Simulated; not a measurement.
# NaOCN, a composed functional: a self-consistent calculation at fixed positions

Program: an electronic-structure code (development build), plane waves with its own PAW datasets. The cell matches entry 1010310 of the Crystallography Open Database, at 0.972 times its volume per atom.

## Input

Lengths are in Å, energies in eV and positions fractional. Keys for the starting density, mixing and convergence are left out.

```yaml
crystal:
  lattice:
    - [1.164045, -3.345496, 0.0]
    - [0.0, 1.875258, -3.005122]
    - [4.22551, 3.345496, 0.0]
  atoms:
    - { symbol: Na, position: [0.5, 0.5, 0.5] }
    - { symbol: O, position: [0.92, 0.08, 0.76] }
    - { symbol: C, position: [0.995, 0.005, 0.985] }
    - { symbol: "N", position: [0.075, 0.925, 0.225] }
kpoints:
  mp_grid: { grid: [4, 4, 2], shift: [0, 0, 0] }
magnetization:
  spin_polarized: false
scf:
  occupations: { method: fermi_dirac }
hamiltonian:
  pseudopotentials: { kind: paw }
  xc: { exchange: pbesol, correlation: pbesol, exx: { coeff: 0.339 } }
basis:
  ecutwfc: 420
```

## Result

The hybrid ran on the mesh above. Its free energy and density were then corrected to a 6×6×4 mesh, by adding the change that a PBEsol run showed between the two meshes.

- Free energy: -2673.6971 eV per cell, -668.4243 eV per atom (its zero depends on the PAW datasets)
- Valence electrons: 24
- k-points at the start of the run: 14
- Spin: not polarised

Electrons near each atom are the smooth valence density's integral over a sphere (radii in Å: Na 1.40, O 0.95, C 1.06, N 1.02). The spheres may overlap, only waves up to 11 Å⁻¹ are summed, and the values aren't ionic charges.

| Atom | Electrons |
|---|---|
| Na 1 | 8.34 |
| O 2 | 6.21 |
| C 3 | 5.99 |
| N 4 | 5.36 |

Long-wave Fourier components of the smooth valence density, as its integral over the cell times exp(-iG·r), in electrons:

| h k l | d, Å | Re | Im |
|---|---|---|---|
| 0 0 1 | 4.987 | -3.76 | 1.13 |
| 0 1 0 | 3.005 | 2.47 | -0.64 |
| 1 0 0 | 3.005 | 2.47 | 0.64 |
| 1 -1 -1 | 3.005 | 2.47 | -0.64 |
| 1 0 -1 | 2.838 | 12.8 | -1.08 |
| 0 1 1 | 2.838 | 12.8 | 1.08 |
| 1 -1 0 | 2.838 | 12.8 | 1.08 |
| 0 0 2 | 2.493 | 1.07 | -0.29 |
| 0 1 -1 | 2.372 | 5.08 | -0.98 |
| 1 -1 -2 | 2.372 | 5.08 | -0.98 |
| 1 0 1 | 2.372 | 5.08 | 0.98 |
| 0 1 2 | 2.142 | -8.69 | 0.50 |
| 1 0 -2 | 2.142 | -8.69 | -0.50 |
| 1 -1 1 | 2.142 | -8.69 | 0.50 |

This state isn't known to be the ground state.
